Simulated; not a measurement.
# Sr2Ru2O4, r2SCAN: a self-consistent calculation at fixed positions

Program: an electronic-structure code (development build), plane waves with its own PAW datasets. The cell is a known structure type with other elements put in, at an estimated volume. It was generated, and needn't be a real material.

## Input

Lengths are in Å, energies in eV and positions fractional. Keys for the starting density, mixing and convergence are left out.

```yaml
crystal:
  lattice:
    - [3.642887, 0.0, 0.0]
    - [1.821444, -8.322385, 0.0]
    - [0.0, 0.0, -3.98266]
  atoms:
    - { symbol: Sr, position: [0.331, 0.338, 0.75], spin: 0.0 }
    - { symbol: Sr, position: [0.669, 0.662, 0.25], spin: 0.0 }
    - { symbol: Ru, position: [0.061, 0.878, 0.75], spin: 2.0 }
    - { symbol: Ru, position: [0.939, 0.122, 0.25], spin: 2.0 }
    - { symbol: O, position: [0.945, 0.11, 0.75], spin: 0.0 }
    - { symbol: O, position: [0.055, 0.89, 0.25], spin: 0.0 }
    - { symbol: O, position: [0.181, 0.638, 0.75], spin: 0.0 }
    - { symbol: O, position: [0.819, 0.362, 0.25], spin: 0.0 }
kpoints:
  mp_grid: { grid: [5, 2, 5], shift: [0.0, 0.0, 0.5] }
magnetization:
  spin_polarized: true
scf:
  occupations: { method: fermi_dirac, width: 0.0434 }
hamiltonian:
  pseudopotentials: { kind: paw }
  xc: r2scan
basis:
  ecutwfc: 500
```

## Result

- Free energy: -21169.1072 eV per cell, -2646.1384 eV per atom (its zero depends on the PAW datasets)
- Energy extrapolated to zero smearing: -21169.0974 eV per cell
- Valence electrons: 76
- k-points at the start of the run: 18
- Spin: collinear
- Total spin moment of the cell: about 4.0 μB

Electrons near each atom are the smooth valence density's integral over a sphere (radii in Å: Sr 1.40, Ru 1.40, O 0.95). The spheres may overlap, only waves up to 11 Å⁻¹ are summed, and the values aren't ionic charges. The spin moments are the program's own, from other spheres that don't overlap.

| Atom | Electrons | Spin moment, μB |
|---|---|---|
| Sr 1 | 8.09 | -0.01 |
| Sr 2 | 8.09 | -0.01 |
| Ru 3 | 15.56 | 1.19 |
| Ru 4 | 15.56 | 1.19 |
| O 5 | 5.84 | 0.22 |
| O 6 | 5.84 | 0.22 |
| O 7 | 5.69 | 0.10 |
| O 8 | 5.69 | 0.10 |

Long-wave Fourier components of the smooth valence density, as its integral over the cell times exp(-iG·r), in electrons:

| h k l | d, Å | Re | Im |
|---|---|---|---|
| 0 1 0 | 8.322 | 13.6 | 0.00 |
| 0 2 0 | 4.161 | -4.62 | 0.00 |
| 0 1 1 | 3.592 | -7.23 | 0.00 |
| 0 1 -1 | 3.592 | 7.23 | 0.00 |
| 1 0 0 | 3.559 | 27.9 | 0.00 |
| 1 1 0 | 3.559 | 27.9 | 0.00 |
| 1 2 0 | 3.045 | 13.0 | 0.00 |
| 1 -1 0 | 3.045 | 13.0 | 0.00 |
| 0 2 1 | 2.877 | -9.23 | 0.00 |
| 0 2 -1 | 2.877 | 9.23 | 0.00 |
| 0 3 0 | 2.774 | -0.44 | 0.00 |
| 1 0 1 | 2.654 | 18.0 | 0.00 |
| 1 0 -1 | 2.654 | -18.0 | 0.00 |
| 1 1 1 | 2.654 | -18.0 | 0.00 |

This state isn't known to be the ground state.
